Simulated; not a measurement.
# S4CdAl2, r2SCAN: a self-consistent calculation at fixed positions

Program: an electronic-structure code (development build), plane waves with its own PAW datasets. The cell is a slab in vacuum. It was generated, and needn't be a real material.

## Input

Lengths are in Å, energies in eV and positions fractional. Keys for the starting density, mixing and convergence are left out.

```yaml
crystal:
  lattice:
    - [6.584844, 0.0, 0.0]
    - [-1.719943, 6.346774, 0.0]
    - [0.0, 0.0, 16.445996]
  atoms:
    - { symbol: S, position: [0.493936, 0.267798, 0.059739] }
    - { symbol: S, position: [0.491358, 0.735745, 0.171631] }
    - { symbol: S, position: [0.023107, 0.756819, 0.068991] }
    - { symbol: S, position: [0.98226, 0.267412, 0.172801] }
    - { symbol: Cd, position: [0.612019, 0.627972, 0.055415] }
    - { symbol: Al, position: [0.637488, 0.120715, 0.188359] }
    - { symbol: Al, position: [0.118321, 0.128069, 0.064854] }
kpoints:
  mp_grid: { grid: [3, 3, 1], shift: [0.0, 0.5, 0.0] }
magnetization:
  spin_polarized: false
scf:
  occupations: { method: fermi_dirac }
  lower_state_search: "off"
hamiltonian:
  pseudopotentials: { kind: paw }
  xc: r2scan
basis:
  ecutwfc: 500
```

## Result

- Free energy: -12973.2342 eV per cell, -1853.3192 eV per atom (its zero depends on the PAW datasets)
- Energy extrapolated to zero smearing: -12973.2183 eV per cell
- Valence electrons: 50
- k-points at the start of the run: 5
- Spin: not polarised

Electrons near each atom are the smooth valence density's integral over a sphere (radii in Å: S 1.32, Cd 1.40, Al 1.40). The spheres may overlap, only waves up to 11 Å⁻¹ are summed, and the values aren't ionic charges.

| Atom | Electrons |
|---|---|
| S 1 | 5.37 |
| S 2 | 5.29 |
| S 3 | 5.17 |
| S 4 | 5.34 |
| Cd 5 | 18.91 |
| Al 6 | 1.80 |
| Al 7 | 1.93 |

Long-wave Fourier components of the smooth valence density, as its integral over the cell times exp(-iG·r), in electrons:

| h k l | d, Å | Re | Im |
|---|---|---|---|
| 0 0 1 | 16.446 | 38.4 | -25.4 |
| 0 0 2 | 8.223 | 15.6 | -32.3 |
| 1 0 0 | 6.356 | -13.3 | 11.0 |
| 0 1 0 | 6.347 | -11.1 | 10.8 |
| 1 0 1 | 5.928 | -7.54 | 14.2 |
| 1 0 -1 | 5.928 | -16.5 | 4.78 |
| 0 1 1 | 5.921 | -7.28 | 14.0 |
| 0 1 -1 | 5.921 | -13.9 | 6.96 |
| 0 0 3 | 5.482 | 1.39 | -23.9 |
| 1 -1 0 | 5.226 | 16.4 | 1.87 |
| 1 0 2 | 5.029 | -2.31 | 14.2 |
| 1 0 -2 | 5.029 | -15.8 | -1.56 |
| 0 1 2 | 5.024 | -1.84 | 15.8 |
| 0 1 -2 | 5.024 | -15.6 | 2.04 |

This state isn't known to be the ground state.
